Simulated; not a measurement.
# PtZr2Sb3, a composed functional: a self-consistent calculation at fixed positions

Program: an electronic-structure code (development build), plane waves with its own PAW datasets. The cell is a known structure type with other elements put in, at an estimated volume. It was generated, and needn't be a real material.

## Input

Lengths are in Å, energies in eV and positions fractional. Keys for the starting density, mixing and convergence are left out.

```yaml
crystal:
  lattice:
    - [3.956413, 0.0, 0.0]
    - [0.0, 3.956413, 0.0]
    - [0.0, 0.0, 8.732442]
  atoms:
    - { symbol: Pt, position: [0.0, 0.0, 0.0] }
    - { symbol: Zr, position: [0.0, 0.5, 0.7365] }
    - { symbol: Zr, position: [0.5, 0.0, 0.2635] }
    - { symbol: Sb, position: [0.5, 0.5, 0.0] }
    - { symbol: Sb, position: [0.0, 0.5, 0.3835] }
    - { symbol: Sb, position: [0.5, 0.0, 0.6165] }
kpoints:
  mp_grid: { grid: [5, 5, 2], shift: [0.0, 0.0, 0.5] }
magnetization:
  spin_polarized: false
scf:
  occupations: { method: fermi_dirac, width: 0.0268 }
  lower_state_search: "off"
hamiltonian:
  pseudopotentials: { kind: paw }
  xc: { exchange: r2scan, correlation: pbesol }
basis:
  ecutwfc: 500
```

## Result

- Free energy: -40483.7122 eV per cell, -6747.2854 eV per atom (its zero depends on the PAW datasets)
- Energy extrapolated to zero smearing: -40483.7022 eV per cell
- Valence electrons: 87
- k-points at the start of the run: 6
- Spin: not polarised

Electrons near each atom are the smooth valence density's integral over a sphere (radii in Å: Pt 1.40, Zr 1.40, Sb 1.40). The spheres may overlap, only waves up to 11 Å⁻¹ are summed, and the values aren't ionic charges.

| Atom | Electrons |
|---|---|
| Pt 1 | 17.06 |
| Zr 2 | 9.92 |
| Zr 3 | 9.92 |
| Sb 4 | 13.29 |
| Sb 5 | 13.26 |
| Sb 6 | 13.26 |

Long-wave Fourier components of the smooth valence density, as its integral over the cell times exp(-iG·r), in electrons:

| h k l | d, Å | Re | Im |
|---|---|---|---|
| 0 0 1 | 8.732 | 8.21 | 0.00 |
| 0 0 2 | 4.366 | 11.5 | 0.00 |
| 0 1 0 | 3.956 | 2.54 | 0.00 |
| 1 0 0 | 3.956 | 2.54 | 0.00 |
| 0 1 1 | 3.604 | 2.43 | -0.41 |
| 0 1 -1 | 3.604 | 2.43 | 0.41 |
| 1 0 1 | 3.604 | 2.43 | 0.41 |
| 1 0 -1 | 3.604 | 2.43 | -0.41 |
| 0 1 2 | 2.932 | 2.00 | -15.5 |
| 0 1 -2 | 2.932 | 2.00 | 15.5 |
| 1 0 2 | 2.932 | 2.00 | 15.5 |
| 1 0 -2 | 2.932 | 2.00 | -15.5 |
| 0 0 3 | 2.911 | 32.3 | 0.00 |
| 1 1 0 | 2.798 | -8.85 | 0.00 |

This state isn't known to be the ground state.
